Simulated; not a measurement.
# Mn3Rh3As3, PBE: a self-consistent calculation at fixed positions

Program: an electronic-structure code (development build), plane waves with its own PAW datasets. The cell is strained, with displaced atoms. It was generated, and needn't be a real material.

## Input

Lengths are in Å, energies in eV and positions fractional. Keys for the starting density, mixing and convergence are left out.

```yaml
crystal:
  lattice:
    - [6.529936, 0.034335, 0.046356]
    - [-3.235233, 5.660743, -0.016491]
    - [0.026561, 0.004424, 3.794719]
  atoms:
    - { symbol: Mn, position: [0.592249, 0.001098, 0.504554] }
    - { symbol: Mn, position: [0.416899, 0.429374, 0.524127] }
    - { symbol: Mn, position: [0.997707, 0.567929, 0.507935] }
    - { symbol: Rh, position: [0.251566, 0.007614, 0.014335] }
    - { symbol: Rh, position: [0.744804, 0.742385, 0.994708] }
    - { symbol: Rh, position: [0.000708, 0.254895, 0.980693] }
    - { symbol: As, position: [0.998747, 0.998848, 0.503184] }
    - { symbol: As, position: [0.339801, 0.678004, 0.986622] }
    - { symbol: As, position: [0.673497, 0.335855, 0.009453] }
kpoints:
  mp_grid: { grid: [3, 3, 5], shift: [0.0, 0.0, 0.0] }
magnetization:
  spin_polarized: false
scf:
  occupations: { method: fermi_dirac }
  lower_state_search: "off"
hamiltonian:
  pseudopotentials: { kind: paw }
  xc: pbe
basis:
  ecutwfc: 420
```

## Result

- Free energy: -45472.3931 eV per cell, -5052.4881 eV per atom (its zero depends on the PAW datasets)
- Energy extrapolated to zero smearing: -45472.0724 eV per cell
- Valence electrons: 141
- k-points at the start of the run: 23
- Spin: not polarised

Electrons near each atom are the smooth valence density's integral over a sphere (radii in Å: Mn 1.40, Rh 1.40, As 1.40). The spheres may overlap, only waves up to 11 Å⁻¹ are summed, and the values aren't ionic charges.

| Atom | Electrons |
|---|---|
| Mn 1 | 14.21 |
| Mn 2 | 14.19 |
| Mn 3 | 14.20 |
| Rh 4 | 16.37 |
| Rh 5 | 16.40 |
| Rh 6 | 16.41 |
| As 7 | 14.46 |
| As 8 | 14.31 |
| As 9 | 14.32 |

Long-wave Fourier components of the smooth valence density, as the integral over the cell of the density times exp(-iG·r), in electrons:

| h k l | d, Å | Re | Im |
|---|---|---|---|
| 1 0 0 | 5.686 | 4.80 | 1.43 |
| 0 1 0 | 5.678 | 3.39 | -0.38 |
| 1 -1 0 | 5.635 | 4.31 | 2.35 |
| 0 0 1 | 3.794 | 13.9 | 4.05 |
| 1 1 0 | 3.290 | 6.15 | -6.14 |
| 2 -1 0 | 3.265 | 5.27 | 0.87 |
| 1 -2 0 | 3.260 | 8.01 | -4.56 |
| 1 0 1 | 3.176 | -2.08 | -0.15 |
| 1 -1 1 | 3.164 | -5.49 | -1.08 |
| 0 1 1 | 3.158 | -1.26 | -2.52 |
| 0 1 -1 | 3.151 | -1.45 | 2.65 |
| 1 0 -1 | 3.137 | -3.15 | -0.65 |
| 1 -1 -1 | 3.131 | 1.89 | -3.57 |
| 2 0 0 | 2.843 | 8.82 | 0.18 |

This state isn't known to be the ground state. Spin polarisation was switched off, and a magnetic state may lie much lower.
